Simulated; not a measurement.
# Na3SO4F, PBE0: a self-consistent calculation at fixed positions

Program: an electronic-structure code (development build), plane waves with its own PAW datasets. The cell is strained, with displaced atoms. It was generated, and needn't be a real material.

## Input

Lengths are in Å, energies in eV and positions fractional. Keys for the starting density, mixing and convergence are left out.

```yaml
crystal:
  lattice:
    - [4.809116, 0.002164, 0.000292]
    - [-0.148899, 4.811963, -0.001963]
    - [-0.15084, -0.158077, 4.817436]
  atoms:
    - { symbol: Na, position: [0.499789, 0.495209, 0.993993] }
    - { symbol: Na, position: [0.011069, 0.498316, 0.490938] }
    - { symbol: Na, position: [0.500799, 0.99125, 0.505168] }
    - { symbol: S, position: [0.492516, 0.500627, 0.491862] }
    - { symbol: O, position: [0.309601, 0.311634, 0.30361] }
    - { symbol: O, position: [0.672742, 0.65706, 0.333795] }
    - { symbol: O, position: [0.320202, 0.665054, 0.664823] }
    - { symbol: O, position: [0.661362, 0.314191, 0.682954] }
    - { symbol: F, position: [0.983915, 0.006225, 0.004243] }
kpoints:
  mp_grid: { grid: [2, 2, 2], shift: [0, 0, 0] }
magnetization:
  spin_polarized: false
scf:
  occupations: { method: fermi_dirac, width: 0.0481 }
hamiltonian:
  pseudopotentials: { kind: paw }
  xc: pbe0
basis:
  ecutwfc: 420
```

## Result

The hybrid ran on the mesh above. Its free energy and density were then corrected to a 4×4×4 mesh, by adding the change that a PBE run showed between the two meshes.

- Free energy: -8437.3811 eV per cell, -937.4868 eV per atom (its zero depends on the PAW datasets)
- Valence electrons: 64
- k-points at the start of the run: 8
- Spin: not polarised

Electrons near each atom are the smooth valence density's integral over a sphere (radii in Å: Na 1.40, S 1.32, O 0.95, F 0.96). The spheres may overlap, only waves up to 11 Å⁻¹ are summed, and the values aren't ionic charges.

| Atom | Electrons |
|---|---|
| Na 1 | 9.56 |
| Na 2 | 9.64 |
| Na 3 | 9.50 |
| S 4 | 10.79 |
| O 5 | 6.01 |
| O 6 | 6.20 |
| O 7 | 6.16 |
| O 8 | 6.00 |
| F 9 | 6.68 |

Long-wave Fourier components of the smooth valence density, as its integral over the cell times exp(-iG·r), in electrons:

| h k l | d, Å | Re | Im |
|---|---|---|---|
| 0 0 1 | 4.817 | -14.5 | -0.43 |
| 0 1 0 | 4.809 | -14.9 | -1.04 |
| 1 0 0 | 4.804 | -14.7 | -0.56 |
| 0 1 -1 | 3.462 | 6.18 | -2.13 |
| 1 0 -1 | 3.458 | 6.30 | 2.50 |
| 1 -1 0 | 3.454 | 6.04 | 1.37 |
| 0 1 1 | 3.349 | 5.43 | -1.07 |
| 1 0 1 | 3.348 | 4.97 | -0.33 |
| 1 1 0 | 3.347 | 5.52 | 1.10 |
| 1 1 -1 | 2.809 | 22.3 | -11.8 |
| 1 -1 1 | 2.808 | 21.4 | -12.8 |
| 1 -1 -1 | 2.806 | 21.6 | 11.4 |
| 1 1 1 | 2.692 | 19.4 | 13.1 |
| 0 0 2 | 2.409 | 15.1 | 0.15 |

This state isn't known to be the ground state.
